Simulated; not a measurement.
# Zn2Mn4O8, a composed functional: a self-consistent calculation at fixed positions

Program: an electronic-structure code (development build), plane waves with its own PAW datasets. The cell is strained, with displaced atoms. It was generated, and needn't be a real material.

## Input

Lengths are in Å, energies in eV and positions fractional. Keys for the starting density, mixing and convergence are left out.

```yaml
crystal:
  lattice:
    - [0.086342, 5.570967, 0.09241]
    - [5.588237, 0.086342, 0.062388]
    - [2.786939, 2.754074, -4.459888]
  atoms:
    - { symbol: Zn, position: [0.984448, 0.003672, 0.996799] }
    - { symbol: Zn, position: [0.779031, 0.244442, 0.466552] }
    - { symbol: Mn, position: [0.867986, 0.635456, 0.740258] }
    - { symbol: Mn, position: [0.378055, 0.654199, 0.241153] }
    - { symbol: Mn, position: [0.364558, 0.614643, 0.770548] }
    - { symbol: Mn, position: [0.37894, 0.121939, 0.248214] }
    - { symbol: O, position: [0.629894, 0.434491, 0.202142] }
    - { symbol: O, position: [0.122557, 0.419424, 0.739447] }
    - { symbol: O, position: [0.139095, 0.396577, 0.250826] }
    - { symbol: O, position: [0.165598, 0.88711, 0.723039] }
    - { symbol: O, position: [0.123627, 0.856761, 0.268891] }
    - { symbol: O, position: [0.586619, 0.399788, 0.802109] }
    - { symbol: O, position: [0.56494, 0.868112, 0.304883] }
    - { symbol: O, position: [0.596408, 0.841759, 0.802615] }
kpoints:
  mp_grid: { grid: [4, 4, 4], shift: [0.5, 0.0, 0.5] }
magnetization:
  spin_polarized: false
scf:
  occupations: { method: fermi_dirac }
  lower_state_search: "off"
hamiltonian:
  pseudopotentials: { kind: paw }
  xc: { exchange: r2scan, correlation: pbesol }
basis:
  ecutwfc: 500
```

## Result

- Free energy: -26850.2657 eV per cell, -1917.8761 eV per atom (its zero depends on the PAW datasets)
- Energy extrapolated to zero smearing: -26849.9892 eV per cell
- Valence electrons: 132
- k-points at the start of the run: 32
- Spin: not polarised

Electrons near each atom are the smooth valence density's integral over a sphere (radii in Å: Zn 1.40, Mn 1.40, O 0.95). The spheres may overlap, only waves up to 11 Å⁻¹ are summed, and the values aren't ionic charges.

| Atom | Electrons |
|---|---|
| Zn 1 | 11.79 |
| Zn 2 | 11.84 |
| Mn 3 | 15.52 |
| Mn 4 | 15.92 |
| Mn 5 | 16.02 |
| Mn 6 | 15.48 |
| O 7 | 5.78 |
| O 8 | 5.80 |
| O 9 | 5.82 |
| O 10 | 5.79 |
| O 11 | 5.82 |
| O 12 | 5.86 |
| O 13 | 5.87 |
| O 14 | 5.80 |

Long-wave Fourier components of the smooth valence density, as the integral over the cell of the density times exp(-iG·r), in electrons:

| h k l | d, Å | Re | Im |
|---|---|---|---|
| 1 0 0 | 4.815 | -9.91 | -11.2 |
| 0 1 0 | 4.802 | -9.71 | 14.2 |
| 0 1 1 | 4.711 | -12.8 | -11.0 |
| 1 0 1 | 4.677 | -12.0 | 9.89 |
| 0 0 1 | 4.535 | 3.22 | -2.07 |
| 1 1 1 | 4.004 | 0.25 | 0.19 |
| 1 -1 0 | 3.884 | -1.99 | 3.28 |
| 1 1 0 | 3.061 | 16.8 | -4.84 |
| 1 -1 -1 | 2.961 | 17.9 | -5.38 |
| 1 1 2 | 2.945 | 16.7 | 4.64 |
| 1 -1 1 | 2.939 | 17.7 | 5.43 |
| 0 2 1 | 2.793 | 16.9 | 4.37 |
| 2 0 1 | 2.783 | 16.2 | -2.97 |
| 1 0 -1 | 2.694 | 13.2 | -18.8 |

This state isn't known to be the ground state. Spin polarisation was switched off, and a magnetic state may lie much lower.
